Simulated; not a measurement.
# Cu4S7NiSi2, r2SCAN: a self-consistent calculation at fixed positions

Program: an electronic-structure code (development build), plane waves with its own PAW datasets. The cell is a crystal's, with a point defect. It was generated, and needn't be a real material.

## Input

Lengths are in Å, energies in eV and positions fractional. Keys for the starting density, mixing and convergence are left out.

```yaml
crystal:
  lattice:
    - [0.015227, 5.462685, -0.031285]
    - [5.813806, -2.71479, -0.128029]
    - [1.448467, 0.051071, -8.27603]
  atoms:
    - { symbol: Cu, position: [0.7154, 0.425206, 0.850645] }
    - { symbol: S, position: [0.281558, 0.563969, 0.146713] }
    - { symbol: Ni, position: [0.988496, 0.991419, 0.006795] }
    - { symbol: Cu, position: [0.150229, 0.279515, 0.553169] }
    - { symbol: Cu, position: [0.878281, 0.713229, 0.4583] }
    - { symbol: Si, position: [0.41284, 0.829778, 0.71959] }
    - { symbol: Si, position: [0.574386, 0.150569, 0.289386] }
    - { symbol: S, position: [0.04647, 0.555949, 0.662071] }
    - { symbol: S, position: [0.473583, 0.4232, 0.352577] }
    - { symbol: S, position: [0.308205, 0.11654, 0.781808] }
    - { symbol: Cu, position: [0.199558, 0.879037, 0.212891] }
    - { symbol: S, position: [0.599819, 0.721492, 0.915516] }
    - { symbol: S, position: [0.881046, 0.284146, 0.088892] }
    - { symbol: S, position: [0.727217, 0.00169, 0.508431] }
kpoints:
  mp_grid: { grid: [4, 3, 3], shift: [0.0, 0.5, 0.0] }
magnetization:
  spin_polarized: false
scf:
  occupations: { method: fermi_dirac, width: 0.0206 }
  lower_state_search: "off"
hamiltonian:
  pseudopotentials: { kind: paw }
  xc: r2scan
basis:
  ecutwfc: 500
```

## Result

- Free energy: -39989.6155 eV per cell, -2856.4011 eV per atom (its zero depends on the PAW datasets)
- Energy extrapolated to zero smearing: -39989.6141 eV per cell
- Valence electrons: 144
- k-points at the start of the run: 19
- Spin: not polarised

Electrons near each atom are the smooth valence density's integral over a sphere (radii in Å: Cu 1.40, S 1.32, Ni 1.38, Si 1.40). The spheres may overlap, only waves up to 11 Å⁻¹ are summed, and the values aren't ionic charges.

| Atom | Electrons |
|---|---|
| Cu 1 | 18.65 |
| S 2 | 5.29 |
| Ni 3 | 17.53 |
| Cu 4 | 18.70 |
| Cu 5 | 18.48 |
| Si 6 | 3.77 |
| Si 7 | 3.73 |
| S 8 | 5.61 |
| S 9 | 5.52 |
| S 10 | 5.41 |
| Cu 11 | 18.66 |
| S 12 | 5.51 |
| S 13 | 5.47 |
| S 14 | 5.53 |

Long-wave Fourier components of the smooth valence density, as its integral over the cell times exp(-iG·r), in electrons:

| h k l | d, Å | Re | Im |
|---|---|---|---|
| 0 0 1 | 8.237 | -1.95 | -1.03 |
| 0 1 0 | 5.710 | 2.80 | 3.08 |
| 0 1 1 | 5.195 | 33.5 | -19.1 |
| 1 0 0 | 4.934 | 32.2 | -1.13 |
| 1 -1 0 | 4.921 | 20.1 | -25.6 |
| 1 0 1 | 4.423 | -23.5 | 1.04 |
| 1 -1 -1 | 4.370 | -1.03 | -10.6 |
| 0 1 -1 | 4.312 | -7.57 | 18.6 |
| 0 0 2 | 4.119 | 19.2 | 2.80 |
| 1 -1 1 | 4.092 | -12.2 | -4.07 |
| 1 0 -1 | 4.066 | 12.3 | 12.8 |
| 0 1 2 | 3.704 | -0.41 | -19.9 |
| 1 0 2 | 3.321 | -5.92 | 1.57 |
| 1 -1 -2 | 3.281 | 10.9 | 15.3 |

This state isn't known to be the ground state.
